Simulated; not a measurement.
# CaCd, r2SCAN: a self-consistent calculation at fixed positions

Program: an electronic-structure code (development build), plane waves with its own PAW datasets. The cell is a known structure type with other elements put in, at an estimated volume. It was generated, and needn't be a real material.

## Input

Lengths are in Å, energies in eV and positions fractional. Keys for the starting density, mixing and convergence are left out.

```yaml
crystal:
  lattice:
    - [3.558823, 0.0, 0.0]
    - [0.0, 3.558823, 0.0]
    - [0.0, 0.0, 3.585882]
  atoms:
    - { symbol: Ca, position: [0.0, 0.0, 0.0] }
    - { symbol: Cd, position: [0.5, 0.5, 0.5] }
kpoints:
  mp_grid: { grid: [5, 5, 5], shift: [0.0, 0.0, 0.5] }
magnetization:
  spin_polarized: false
scf:
  occupations: { method: fermi_dirac }
  lower_state_search: "off"
hamiltonian:
  pseudopotentials: { kind: paw }
  xc: r2scan
basis:
  ecutwfc: 500
```

## Result

- Free energy: -10090.3544 eV per cell, -5045.1772 eV per atom (its zero depends on the PAW datasets)
- Energy extrapolated to zero smearing: -10090.3364 eV per cell
- Valence electrons: 30
- k-points at the start of the run: 18
- Spin: not polarised

Electrons near each atom are the smooth valence density's integral over a sphere (radii in Å: Ca 1.40, Cd 1.40). The spheres may overlap, only waves up to 11 Å⁻¹ are summed, and the values aren't ionic charges.

| Atom | Electrons |
|---|---|
| Ca 1 | 8.55 |
| Cd 2 | 18.91 |

Long-wave Fourier components of the smooth valence density, as the integral over the cell of the density times exp(-iG·r), in electrons:

| h k l | d, Å | Re | Im |
|---|---|---|---|
| 0 0 1 | 3.586 | -8.63 | 0.00 |
| 0 1 0 | 3.559 | -8.57 | 0.00 |
| 1 0 0 | 3.559 | -8.57 | 0.00 |
| 0 1 1 | 2.526 | 16.5 | 0.00 |
| 0 1 -1 | 2.526 | 16.5 | 0.00 |
| 1 0 1 | 2.526 | 16.5 | 0.00 |
| 1 0 -1 | 2.526 | 16.5 | 0.00 |
| 1 1 0 | 2.517 | 16.4 | 0.00 |
| 1 -1 0 | 2.517 | 16.4 | 0.00 |
| 1 1 1 | 2.060 | -5.67 | 0.00 |
| 1 1 -1 | 2.060 | -5.67 | 0.00 |
| 1 -1 1 | 2.060 | -5.67 | 0.00 |
| 1 -1 -1 | 2.060 | -5.67 | 0.00 |
| 0 0 2 | 1.793 | 10.9 | 0.00 |

This state isn't known to be the ground state.
